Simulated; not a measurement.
# N2SbU2, PBE: a self-consistent calculation at fixed positions

Program: an electronic-structure code (development build), plane waves with its own PAW datasets. The cell matches entry 2106248 of the Crystallography Open Database, at 1.025 times its volume per atom.

## Input

Lengths are in Å, energies in eV and positions fractional. Keys for the starting density, mixing and convergence are left out.

```yaml
crystal:
  lattice:
    - [0.0, 3.926071, 0.0]
    - [3.926071, 0.0, 0.0]
    - [1.963036, 1.963036, -6.219834]
  atoms:
    - { symbol: "N", position: [0.25, 0.75, 0.5] }
    - { symbol: "N", position: [0.75, 0.25, 0.5] }
    - { symbol: Sb, position: [0.0, 0.0, 0.0] }
    - { symbol: U, position: [0.344, 0.344, 0.312] }
    - { symbol: U, position: [0.656, 0.656, 0.688] }
kpoints:
  mp_grid: { grid: [5, 5, 3], shift: [0.0, 0.0, 0.5] }
magnetization:
  spin_polarized: false
scf:
  occupations: { method: fermi_dirac }
  lower_state_search: "off"
hamiltonian:
  pseudopotentials: { kind: paw }
  xc: pbe
basis:
  ecutwfc: 420
```

## Result

- Free energy: -35439.2262 eV per cell, -7087.8452 eV per atom (its zero depends on the PAW datasets)
- Energy extrapolated to zero smearing: -35438.9775 eV per cell
- Valence electrons: 53
- k-points at the start of the run: 24
- Spin: not polarised

Electrons near each atom are the smooth valence density's integral over a sphere (radii in Å: N 1.02, Sb 1.40, U 1.40). The spheres may overlap, only waves up to 11 Å⁻¹ are summed, and the values aren't ionic charges.

| Atom | Electrons |
|---|---|
| N 1 | 4.98 |
| N 2 | 4.98 |
| Sb 3 | 13.16 |
| U 4 | 11.02 |
| U 5 | 11.02 |

Long-wave Fourier components of the smooth valence density, as the integral over the cell of the density times exp(-iG·r), in electrons:

| h k l | d, Å | Re | Im |
|---|---|---|---|
| 0 0 1 | 6.220 | -4.54 | 0.00 |
| 0 1 1 | 3.744 | 2.26 | 0.00 |
| 1 0 1 | 3.744 | 2.26 | 0.00 |
| 0 1 0 | 3.744 | 2.26 | 0.00 |
| 1 0 0 | 3.744 | 2.26 | 0.00 |
| 0 0 2 | 3.110 | 8.09 | 0.00 |
| 0 1 2 | 2.851 | 18.3 | 0.00 |
| 0 1 -1 | 2.851 | 18.3 | 0.00 |
| 1 0 2 | 2.851 | 18.3 | 0.00 |
| 1 0 -1 | 2.851 | 18.3 | 0.00 |
| 1 1 1 | 2.776 | 11.3 | 0.00 |
| 1 -1 0 | 2.776 | 11.3 | 0.00 |
| 1 1 0 | 2.535 | 10.5 | 0.00 |
| 1 1 2 | 2.535 | 10.5 | 0.00 |

This state isn't known to be the ground state.
